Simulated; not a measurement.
# Cu5SrSO4Zn, a composed functional: a self-consistent calculation at fixed positions

Program: an electronic-structure code (development build), plane waves with its own PAW datasets. The cell is a stack of two films. It was generated, and needn't be a real material.

## Input

Lengths are in Å, energies in eV and positions fractional. Keys for the starting density, mixing and convergence are left out.

```yaml
crystal:
  lattice:
    - [5.340016, 0.058649, 0.044105]
    - [2.619216, -4.516143, -0.06734]
    - [0.076719, 0.17955, 9.234871]
  atoms:
    - { symbol: Cu, position: [0.036426, 0.778124, 0.348883] }
    - { symbol: Cu, position: [0.69639, 0.429335, 0.350278] }
    - { symbol: Sr, position: [0.369845, 0.099881, 0.352055] }
    - { symbol: Cu, position: [0.38771, 0.580023, 0.117149] }
    - { symbol: Cu, position: [0.86691, 0.088302, 0.115366] }
    - { symbol: Cu, position: [0.876356, 0.589049, 0.114181] }
    - { symbol: S, position: [0.247521, 0.063909, 0.584546] }
    - { symbol: O, position: [0.079103, 0.908821, 0.529125] }
    - { symbol: O, position: [0.250371, 0.059172, 0.745617] }
    - { symbol: O, position: [0.093152, 0.38435, 0.528689] }
    - { symbol: O, position: [0.562462, 0.908002, 0.538773] }
    - { symbol: Zn, position: [0.252136, 0.064912, 0.914897] }
kpoints:
  mp_grid: { grid: [4, 4, 2], shift: [0.0, 0.5, 0.0] }
magnetization:
  spin_polarized: false
scf:
  occupations: { method: fermi_dirac }
  lower_state_search: "off"
hamiltonian:
  pseudopotentials: { kind: paw }
  xc: { exchange: r2scan, correlation: pbe }
basis:
  ecutwfc: 500
```

## Result

- Free energy: -43203.1981 eV per cell, -3600.2665 eV per atom (its zero depends on the PAW datasets)
- Energy extrapolated to zero smearing: -43203.1494 eV per cell
- Valence electrons: 147
- k-points at the start of the run: 16
- Spin: not polarised

Electrons near each atom are the smooth valence density's integral over a sphere (radii in Å: Cu 1.40, Sr 1.40, S 1.32, O 0.95, Zn 1.40). The spheres may overlap, only waves up to 11 Å⁻¹ are summed, and the values aren't ionic charges.

| Atom | Electrons |
|---|---|
| Cu 1 | 18.71 |
| Cu 2 | 18.28 |
| Sr 3 | 8.59 |
| Cu 4 | 18.30 |
| Cu 5 | 18.37 |
| Cu 6 | 18.31 |
| S 7 | 9.37 |
| O 8 | 5.89 |
| O 9 | 6.20 |
| O 10 | 5.88 |
| O 11 | 5.99 |
| Zn 12 | 12.19 |

Long-wave Fourier components of the smooth valence density, as its integral over the cell times exp(-iG·r), in electrons:

| h k l | d, Å | Re | Im |
|---|---|---|---|
| 0 0 1 | 9.229 | 2.39 | -55.9 |
| 1 0 0 | 4.647 | 20.7 | -2.19 |
| 0 0 2 | 4.614 | 9.36 | -12.9 |
| 1 1 0 | 4.560 | 15.3 | -12.2 |
| 0 1 0 | 4.542 | 1.15 | 8.34 |
| 1 0 1 | 4.208 | 26.7 | -7.35 |
| 0 1 -1 | 4.139 | -20.2 | -28.3 |
| 1 1 -1 | 4.098 | -8.35 | 24.5 |
| 1 0 -1 | 4.095 | -26.3 | 15.0 |
| 1 1 1 | 4.078 | 23.3 | -27.5 |
| 0 1 1 | 4.014 | 7.03 | 25.5 |
| 1 0 2 | 3.331 | 12.4 | -8.95 |
| 0 1 -2 | 3.302 | -0.09 | -9.41 |
| 1 1 -2 | 3.253 | -13.4 | 1.09 |

This state isn't known to be the ground state.
